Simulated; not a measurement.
# RuO3Tl, r2SCAN +U with spin-orbit coupling: a self-consistent calculation at fixed positions

Program: an electronic-structure code (development build), plane waves with its own PAW datasets. The cell is a known structure type with other elements put in, at an estimated volume, with no exact symmetry. It was generated, and needn't be a real material.

## Input

Lengths are in Å, energies in eV and positions fractional. Keys for the starting density, mixing and convergence are left out.

```yaml
crystal:
  lattice:
    - [3.98160111, 0.0, 0.0]
    - [0.0, 3.98160111, 0.0]
    - [0.0, 0.0, 3.98160111]
  atoms:
    - { symbol: Ru, position: [0.980243197, 0.99761961, 0.023057302] }
    - { symbol: O, position: [0.500472616, 0.985348244, 0.992167846] }
    - { symbol: O, position: [0.996842195, 0.497547648, 0.969431114] }
    - { symbol: O, position: [0.010288678, 0.99516811, 0.485157662] }
    - { symbol: Tl, position: [0.510001736, 0.492629172, 0.484279181] }
kpoints:
  mp_grid: { grid: [5, 5, 5], shift: [0.0, 0.0, 0.0] }
magnetization:
  noncollinear: true
  spin_orbit: true
scf:
  occupations: { method: fermi_dirac, width: 0.053 }
hamiltonian:
  pseudopotentials: { kind: paw_fr }
  xc: r2scan
  hubbard:
    projectors: all-electron-ortho-atomic
    sites: [{ species: Ru, l: d, u: 2.71, j: 0.58 }]
basis:
  ecutwfc: 500
```

## Result

- Free energy: -19009.4404 eV per cell, -3801.8881 eV per atom (its zero depends on the PAW datasets)
- Energy extrapolated to zero smearing: -19009.4123 eV per cell
- Valence electrons: 47
- k-points at the start of the run: 63
- Spin: spinor wavefunctions, with every site's spin moment under 0.01 μB

Electrons near each atom are the smooth valence density's integral over a sphere (radii in Å: Ru 1.40, O 0.95, Tl 1.40). The spheres may overlap, only waves up to 11 Å⁻¹ are summed, and the values aren't ionic charges.

| Atom | Electrons |
|---|---|
| Ru 1 | 15.70 |
| O 2 | 5.66 |
| O 3 | 5.65 |
| O 4 | 5.68 |
| Tl 5 | 11.13 |

Eigenvalues of the Hubbard occupation matrices (spin and orbital together):

- Ru 1 4d: 0.39 0.39 0.40 0.40 0.68 0.68 0.80 0.80 0.84 0.84

Long-wave Fourier components of the smooth valence density, as its integral over the cell times exp(-iG·r), in electrons:

| h k l | d, Å | Re | Im |
|---|---|---|---|
| 0 0 1 | 3.982 | 7.70 | -1.79 |
| 0 1 0 | 3.982 | 7.78 | 0.31 |
| 1 0 0 | 3.982 | 7.73 | 1.77 |
| 0 1 1 | 2.815 | 11.0 | -1.06 |
| 0 1 -1 | 2.815 | 11.0 | 2.31 |
| 1 0 1 | 2.815 | 11.0 | 0.62 |
| 1 0 -1 | 2.815 | 10.7 | 1.53 |
| 1 1 0 | 2.815 | 11.0 | 0.47 |
| 1 -1 0 | 2.815 | 11.0 | 0.27 |
| 1 1 1 | 2.299 | -8.32 | -1.97 |
| 1 1 -1 | 2.299 | -8.66 | 3.47 |
| 1 -1 1 | 2.299 | -8.40 | -0.74 |
| 1 -1 -1 | 2.299 | -8.45 | 4.69 |
| 0 0 2 | 1.991 | 17.9 | 1.08 |

A later search on this cell and these settings reached a lower state, so the state above isn't the ground state.
